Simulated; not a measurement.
# Zr2KNiO5, LDA +U: a self-consistent calculation at fixed positions

Program: an electronic-structure code (development build), plane waves with its own PAW datasets. The cell is a known structure type with other elements put in, at an estimated volume. It was generated, and needn't be a real material.

## Input

Lengths are in Å, energies in eV and positions fractional. Keys for the starting density, mixing and convergence are left out.

```yaml
crystal:
  lattice:
    - [0.0, 5.48622059, 0.0]
    - [3.58004016, 0.0, 0.0]
    - [1.79001958, 2.74310979, -5.39814746]
  atoms:
    - { symbol: Zr, position: [0.7022, 0.2022, 0.5956] }
    - { symbol: Zr, position: [0.2978, 0.7978, 0.4044] }
    - { symbol: K, position: [0.0, 0.0, 0.0] }
    - { symbol: Ni, position: [0.5, 0.5, 0.0] }
    - { symbol: O, position: [0.1103, 0.3504, 0.2992] }
    - { symbol: O, position: [0.5905, 0.3504, 0.2992] }
    - { symbol: O, position: [0.8897, 0.6496, 0.7008] }
    - { symbol: O, position: [0.4095, 0.6496, 0.7008] }
    - { symbol: O, position: [0.5, 0.0, 0.0] }
kpoints:
  mp_grid: { grid: [4, 5, 4], shift: [0.0, 0.0, 0.0] }
magnetization:
  spin_polarized: true
scf:
  occupations: { method: fermi_dirac, width: 0.0938 }
hamiltonian:
  pseudopotentials: { kind: paw }
  xc: lda
  hubbard:
    projectors: all-electron-ortho-atomic
    sites:
      - { species: Ni, l: d, u_eff: 1.24 }
      - { species: O, l: p, u_eff: 0.0 }
    v: [{ species: [Ni, O], l: [d, p], v: 0.35, r_cut: 2.148 }]
basis:
  ecutwfc: 420
```

## Result

- Free energy: -18209.7682 eV per cell, -2023.3076 eV per atom (its zero depends on the PAW datasets)
- Energy extrapolated to zero smearing: -18209.7164 eV per cell
- Valence electrons: 81
- k-points at the start of the run: 27
- Spin: collinear
- Total spin moment of the cell: about 0.6 μB

Electrons near each atom are the smooth valence density's integral over a sphere (radii in Å: Zr 1.40, K 1.40, Ni 1.38, O 0.95). The spheres may overlap, only waves up to 11 Å⁻¹ are summed, and the values aren't ionic charges. The spin moments are the program's own, from other spheres that don't overlap.

| Atom | Electrons | Spin moment, μB |
|---|---|---|
| Zr 1 | 10.20 | 0.00 |
| Zr 2 | 10.20 | 0.00 |
| K 3 | 7.96 | 0.00 |
| Ni 4 | 18.86 | 0.46 |
| O 5 | 5.68 | 0.02 |
| O 6 | 5.68 | 0.02 |
| O 7 | 5.68 | 0.02 |
| O 8 | 5.68 | 0.02 |
| O 9 | 5.87 | 0.02 |

Long-wave Fourier components of the smooth valence density, as its integral over the cell times exp(-iG·r), in electrons:

| h k l | d, Å | Re | Im |
|---|---|---|---|
| 0 0 1 | 5.398 | 7.25 | 0.00 |
| 1 0 0 | 4.891 | -20.4 | 0.00 |
| 1 0 1 | 4.891 | -20.4 | 0.00 |
| 0 1 0 | 3.398 | -11.4 | 0.00 |
| 0 1 1 | 3.398 | -11.4 | 0.00 |
| 1 0 -1 | 3.009 | -2.72 | 0.00 |
| 1 0 2 | 3.009 | -2.72 | 0.00 |
| 1 1 1 | 2.998 | 3.45 | 0.00 |
| 1 -1 0 | 2.998 | 3.45 | 0.00 |
| 2 0 1 | 2.743 | 15.5 | 0.00 |
| 0 0 2 | 2.699 | 11.9 | 0.00 |
| 1 1 0 | 2.621 | 20.9 | 0.00 |
| 1 1 2 | 2.621 | 20.9 | 0.00 |
| 1 -1 1 | 2.621 | 20.9 | 0.00 |

This state isn't known to be the ground state.
